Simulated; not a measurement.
# V4Ti4O12, PBE +U: a self-consistent calculation at fixed positions

Program: an electronic-structure code (development build), plane waves with its own PAW datasets. The cell is a known structure type with other elements put in, at an estimated volume. It was generated, and needn't be a real material.

## Input

Lengths are in Å, energies in eV and positions fractional. Keys for the starting density, mixing and convergence are left out.

```yaml
crystal:
  lattice:
    - [4.66474444, -9.02813147, 0.0]
    - [2.33237222, -1.65447431, -4.19994188]
    - [5.53442816, 0.0, 0.0]
  atoms:
    - { symbol: V, position: [0.321, 0.642, 0.074], spin: -2.0 }
    - { symbol: V, position: [0.821, 0.642, 0.074], spin: -2.0 }
    - { symbol: V, position: [0.179, 0.358, 0.926], spin: -2.0 }
    - { symbol: V, position: [0.679, 0.358, 0.926], spin: -2.0 }
    - { symbol: Ti, position: [0.429, 0.858, 0.426], spin: 1.0 }
    - { symbol: Ti, position: [0.929, 0.858, 0.426], spin: 1.0 }
    - { symbol: Ti, position: [0.071, 0.142, 0.574], spin: 1.0 }
    - { symbol: Ti, position: [0.571, 0.142, 0.574], spin: 1.0 }
    - { symbol: O, position: [0.0275, 0.75, 0.75] }
    - { symbol: O, position: [0.5275, 0.75, 0.75] }
    - { symbol: O, position: [0.2225, 0.055, 0.75] }
    - { symbol: O, position: [0.7225, 0.055, 0.75] }
    - { symbol: O, position: [0.375, 0.445, 0.75] }
    - { symbol: O, position: [0.875, 0.445, 0.75] }
    - { symbol: O, position: [0.4725, 0.25, 0.25] }
    - { symbol: O, position: [0.9725, 0.25, 0.25] }
    - { symbol: O, position: [0.2775, 0.945, 0.25] }
    - { symbol: O, position: [0.7775, 0.945, 0.25] }
    - { symbol: O, position: [0.125, 0.555, 0.25] }
    - { symbol: O, position: [0.625, 0.555, 0.25] }
kpoints:
  mp_grid: { grid: [2, 4, 4], shift: [0.5, 0.0, 0.5] }
magnetization:
  spin_polarized: true
scf:
  occupations: { method: fermi_dirac }
hamiltonian:
  pseudopotentials: { kind: paw }
  xc: pbe
  hubbard:
    projectors: all-electron-ortho-atomic
    sites:
      - { species: Ti, l: d, u_eff: 2.38 }
      - { species: V, l: d, u_eff: 5.11 }
basis:
  ecutwfc: 420
```

## Result

- Free energy: -28459.1756 eV per cell, -1422.9588 eV per atom (its zero depends on the PAW datasets)
- Energy extrapolated to zero smearing: -28459.1724 eV per cell
- Valence electrons: 172
- k-points at the start of the run: 16 (the crystal's symmetry wasn't imposed)
- Spin: collinear
- Total spin moment of the cell: about 0.0 μB

Electrons near each atom are the smooth valence density's integral over a sphere (radii in Å: V 1.40, Ti 1.40, O 0.95). The spheres may overlap, only waves up to 11 Å⁻¹ are summed, and the values aren't ionic charges. The spin moments are the program's own, from other spheres that don't overlap.

| Atom | Electrons | Spin moment, μB |
|---|---|---|
| V 1 | 12.76 | -1.99 |
| V 2 | 12.76 | -1.99 |
| V 3 | 12.76 | 1.99 |
| V 4 | 12.76 | 1.99 |
| Ti 5 | 11.43 | -0.05 |
| Ti 6 | 11.43 | -0.05 |
| Ti 7 | 11.43 | 0.05 |
| Ti 8 | 11.43 | 0.05 |
| O 9 | 5.78 | -0.01 |
| O 10 | 5.78 | -0.01 |
| O 11 | 5.78 | -0.01 |
| O 12 | 5.78 | -0.01 |
| O 13 | 5.78 | -0.01 |
| O 14 | 5.78 | -0.01 |
| O 15 | 5.78 | 0.01 |
| O 16 | 5.78 | 0.01 |
| O 17 | 5.78 | 0.01 |
| O 18 | 5.78 | 0.01 |
| O 19 | 5.78 | 0.01 |
| O 20 | 5.78 | 0.01 |

Long-wave Fourier components of the smooth valence density, as its integral over the cell times exp(-iG·r), in electrons:

| h k l | d, Å | Re | Im |
|---|---|---|---|
| 0 0 1 | 4.693 | 4.34 | 0.00 |
| 0 1 0 | 4.200 | -3.21 | 0.00 |
| 2 0 0 | 4.200 | -3.21 | 0.00 |
| 2 1 1 | 4.200 | -3.21 | 0.00 |
| 2 1 0 | 3.731 | -21.5 | 0.00 |
| 0 1 1 | 3.731 | -21.5 | 0.00 |
| 2 0 1 | 3.731 | -21.5 | 0.00 |
| 0 1 -1 | 2.749 | -47.3 | 0.00 |
| 2 0 -1 | 2.749 | -47.3 | 0.00 |
| 2 1 2 | 2.749 | -47.3 | 0.00 |
| 2 -1 0 | 2.541 | 31.2 | 0.00 |
| 2 2 1 | 2.541 | 31.2 | 0.00 |
| 4 1 1 | 2.541 | 31.2 | 0.00 |
| 2 1 -1 | 2.372 | 1.09 | 0.00 |

This state isn't known to be the ground state.
